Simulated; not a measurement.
# KAs4Ge6Br, PBE with spin-orbit coupling: a self-consistent calculation at fixed positions

Program: an electronic-structure code (development build), plane waves with its own PAW datasets. The cell is a known structure type with other elements put in, then strained and with its atoms displaced. It was generated, and needn't be a real material.

## Input

Lengths are in Å, energies in eV and positions fractional. Keys for the starting density, mixing and convergence are left out.

```yaml
crystal:
  lattice:
    - [5.602738, 0.0082, 0.003142]
    - [-2.794268, 4.859386, -0.008858]
    - [0.005352, -0.014333, 9.560669]
  atoms:
    - { symbol: K, position: [0.002928, 0.988051, 0.498242] }
    - { symbol: As, position: [0.344309, 0.687717, 0.207165] }
    - { symbol: As, position: [0.647995, 0.335097, 0.214161] }
    - { symbol: As, position: [0.312646, 0.668981, 0.798257] }
    - { symbol: As, position: [0.674939, 0.342829, 0.800406] }
    - { symbol: Ge, position: [0.50444, 0.00578, 0.32081] }
    - { symbol: Ge, position: [0.480391, 0.4994, 0.307508] }
    - { symbol: Ge, position: [0.019413, 0.520271, 0.320047] }
    - { symbol: Ge, position: [0.006631, 0.516875, 0.681744] }
    - { symbol: Ge, position: [0.508797, 0.496489, 0.684478] }
    - { symbol: Ge, position: [0.520042, 0.019149, 0.686013] }
    - { symbol: Br, position: [0.004409, 0.02478, 0.000312] }
kpoints:
  mp_grid: { grid: [4, 4, 2], shift: [0.5, 0.5, 0.0] }
magnetization:
  noncollinear: true
  spin_orbit: true
scf:
  occupations: { method: gaussian, width: 0.2497 }
hamiltonian:
  pseudopotentials: { kind: paw_fr }
  xc: pbe
basis:
  ecutwfc: 420
```

## Result

- Free energy: -49481.7053 eV per cell, -4123.4754 eV per atom (its zero depends on the PAW datasets)
- Energy extrapolated to zero smearing: -49481.6282 eV per cell
- Valence electrons: 160
- k-points at the start of the run: 16
- Spin: spinor wavefunctions, with every site's spin moment under 0.01 μB

Electrons near each atom are the smooth valence density's integral over a sphere (radii in Å: K 1.40, As 1.40, Ge 1.40, Br 1.40). The spheres may overlap, only waves up to 11 Å⁻¹ are summed, and the values aren't ionic charges.

| Atom | Electrons |
|---|---|
| K 1 | 7.93 |
| As 2 | 16.10 |
| As 3 | 15.81 |
| As 4 | 15.50 |
| As 5 | 15.78 |
| Ge 6 | 14.51 |
| Ge 7 | 14.90 |
| Ge 8 | 14.07 |
| Ge 9 | 14.44 |
| Ge 10 | 14.04 |
| Ge 11 | 14.11 |
| Br 12 | 5.99 |

Long-wave Fourier components of the smooth valence density, as its integral over the cell times exp(-iG·r), in electrons:

| h k l | d, Å | Re | Im |
|---|---|---|---|
| 0 0 1 | 9.561 | -18.4 | -0.54 |
| 0 1 0 | 4.864 | -36.2 | 1.63 |
| 1 0 0 | 4.861 | -36.9 | -1.93 |
| 1 -1 0 | 4.849 | -37.8 | -2.55 |
| 0 0 2 | 4.780 | -77.8 | 2.80 |
| 0 1 -1 | 4.340 | -0.88 | 0.49 |
| 1 0 -1 | 4.334 | 3.68 | -4.17 |
| 1 0 1 | 4.332 | -3.52 | 3.86 |
| 0 1 1 | 4.330 | 2.04 | -2.19 |
| 1 -1 1 | 4.329 | 4.07 | -1.17 |
| 1 -1 -1 | 4.320 | -0.60 | 3.49 |
| 0 1 -2 | 3.414 | 41.2 | -0.45 |
| 1 0 -2 | 3.409 | 41.0 | -0.29 |
| 1 -1 2 | 3.408 | 39.5 | -1.65 |

This state isn't known to be the ground state.
